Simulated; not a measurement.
# Au2Sc, PBE: a self-consistent calculation at fixed positions

Program: an electronic-structure code (development build), plane waves with its own PAW datasets. The cell is a known structure type with other elements put in, at an estimated volume. It was generated, and needn't be a real material.

## Input

Lengths are in Å, energies in eV and positions fractional. Keys for the starting density, mixing and convergence are left out.

```yaml
crystal:
  lattice:
    - [0.0, 4.0813, 0.0]
    - [4.0813, 0.0, 0.0]
    - [2.04065, 2.04065, -4.969856]
  atoms:
    - { symbol: Au, position: [0.75, 0.25, 0.5] }
    - { symbol: Au, position: [0.25, 0.75, 0.5] }
    - { symbol: Sc, position: [0.0, 0.0, 0.0] }
kpoints:
  mp_grid: { grid: [5, 5, 4], shift: [0.5, 0.5, 0.5] }
magnetization:
  spin_polarized: false
scf:
  occupations: { method: fermi_dirac, width: 0.031 }
  lower_state_search: "off"
hamiltonian:
  pseudopotentials: { kind: paw }
  xc: pbe
basis:
  ecutwfc: 420
```

## Result

- Free energy: -28434.8138 eV per cell, -9478.2713 eV per atom (its zero depends on the PAW datasets)
- Energy extrapolated to zero smearing: -28434.8088 eV per cell
- Valence electrons: 49
- k-points at the start of the run: 30
- Spin: not polarised

Electrons near each atom are the smooth valence density's integral over a sphere (radii in Å: Au 1.40, Sc 1.40). The spheres may overlap, only waves up to 11 Å⁻¹ are summed, and the values aren't ionic charges.

| Atom | Electrons |
|---|---|
| Au 1 | 17.71 |
| Au 2 | 17.71 |
| Sc 3 | 9.16 |

Long-wave Fourier components of the smooth valence density, as its integral over the cell times exp(-iG·r), in electrons:

| h k l | d, Å | Re | Im |
|---|---|---|---|
| 0 0 1 | 4.970 | -23.1 | 0.00 |
| 0 1 0 | 3.775 | 7.28 | 0.00 |
| 0 1 1 | 3.775 | 7.28 | 0.00 |
| 1 0 0 | 3.775 | 7.28 | 0.00 |
| 1 0 1 | 3.775 | 7.28 | 0.00 |
| 1 1 1 | 2.886 | -16.5 | 0.00 |
| 1 -1 0 | 2.886 | -16.5 | 0.00 |
| 0 1 2 | 2.572 | 5.42 | 0.00 |
| 0 1 -1 | 2.572 | 5.42 | 0.00 |
| 1 0 2 | 2.572 | 5.42 | 0.00 |
| 1 0 -1 | 2.572 | 5.42 | 0.00 |
| 1 1 0 | 2.496 | 24.6 | 0.00 |
| 1 1 2 | 2.496 | 24.6 | 0.00 |
| 1 -1 1 | 2.496 | 24.6 | 0.00 |

This state isn't known to be the ground state.
